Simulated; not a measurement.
# O8V4, r2SCAN: a self-consistent calculation at fixed positions

Program: an electronic-structure code (development build), plane waves with its own PAW datasets. The cell matches entry 1521122 of the Crystallography Open Database, at 1.000 times its volume per atom.

## Input

Lengths are in Å, energies in eV and positions fractional. Keys for the starting density, mixing and convergence are left out.

```yaml
crystal:
  lattice:
    - [4.5415, 2.8815, 0.0]
    - [4.5415, -2.8815, 0.0]
    - [0.02373, 0.0, -4.53194]
  atoms:
    - { symbol: O, position: [0.122, 0.122, 0.221] }
    - { symbol: O, position: [0.878, 0.878, 0.779] }
    - { symbol: V, position: [0.265, 0.735, 0.0] }
    - { symbol: V, position: [0.735, 0.265, 0.0] }
    - { symbol: V, position: [0.24, 0.24, 0.493] }
    - { symbol: V, position: [0.76, 0.76, 0.507] }
    - { symbol: O, position: [0.371, 0.901, 0.693] }
    - { symbol: O, position: [0.099, 0.629, 0.307] }
    - { symbol: O, position: [0.629, 0.099, 0.307] }
    - { symbol: O, position: [0.901, 0.371, 0.693] }
    - { symbol: O, position: [0.608, 0.608, 0.202] }
    - { symbol: O, position: [0.392, 0.392, 0.798] }
kpoints:
  mp_grid: { grid: [4, 4, 4], shift: [0.0, 0.0, 0.5] }
magnetization:
  spin_polarized: false
scf:
  occupations: { method: cold, width: 0.1214 }
  lower_state_search: "off"
hamiltonian:
  pseudopotentials: { kind: paw }
  xc: r2scan
basis:
  ecutwfc: 500
```

## Result

- Free energy: -16225.7550 eV per cell, -1352.1463 eV per atom (its zero depends on the PAW datasets)
- Energy extrapolated to zero smearing: -16225.7559 eV per cell
- Valence electrons: 100
- k-points at the start of the run: 20
- Spin: not polarised

Electrons near each atom are the smooth valence density's integral over a sphere (radii in Å: O 0.95, V 1.40). The spheres may overlap, only waves up to 11 Å⁻¹ are summed, and the values aren't ionic charges.

| Atom | Electrons |
|---|---|
| O 1 | 5.84 |
| O 2 | 5.84 |
| V 3 | 13.21 |
| V 4 | 13.21 |
| V 5 | 13.92 |
| V 6 | 13.92 |
| O 7 | 5.78 |
| O 8 | 5.78 |
| O 9 | 5.78 |
| O 10 | 5.78 |
| O 11 | 5.78 |
| O 12 | 5.78 |

Long-wave Fourier components of the smooth valence density, as its integral over the cell times exp(-iG·r), in electrons:

| h k l | d, Å | Re | Im |
|---|---|---|---|
| 1 1 0 | 4.541 | -0.09 | 0.00 |
| 0 0 1 | 4.532 | -2.35 | 0.00 |
| 0 1 1 | 3.321 | -4.46 | 0.00 |
| 1 0 1 | 3.321 | -4.46 | 0.00 |
| 0 1 -1 | 3.312 | -3.92 | 0.00 |
| 1 0 -1 | 3.312 | -3.92 | 0.00 |
| 1 1 1 | 3.216 | 34.7 | 0.00 |
| 1 1 -1 | 3.200 | 35.9 | 0.00 |
| 1 -1 0 | 2.881 | 0.56 | 0.00 |
| 1 2 0 | 2.680 | -7.48 | 0.00 |
| 2 1 0 | 2.680 | -7.48 | 0.00 |
| 0 2 0 | 2.433 | -23.4 | 0.00 |
| 2 0 0 | 2.433 | -23.4 | 0.00 |
| 1 -1 1 | 2.432 | -18.6 | 0.00 |

This state isn't known to be the ground state.
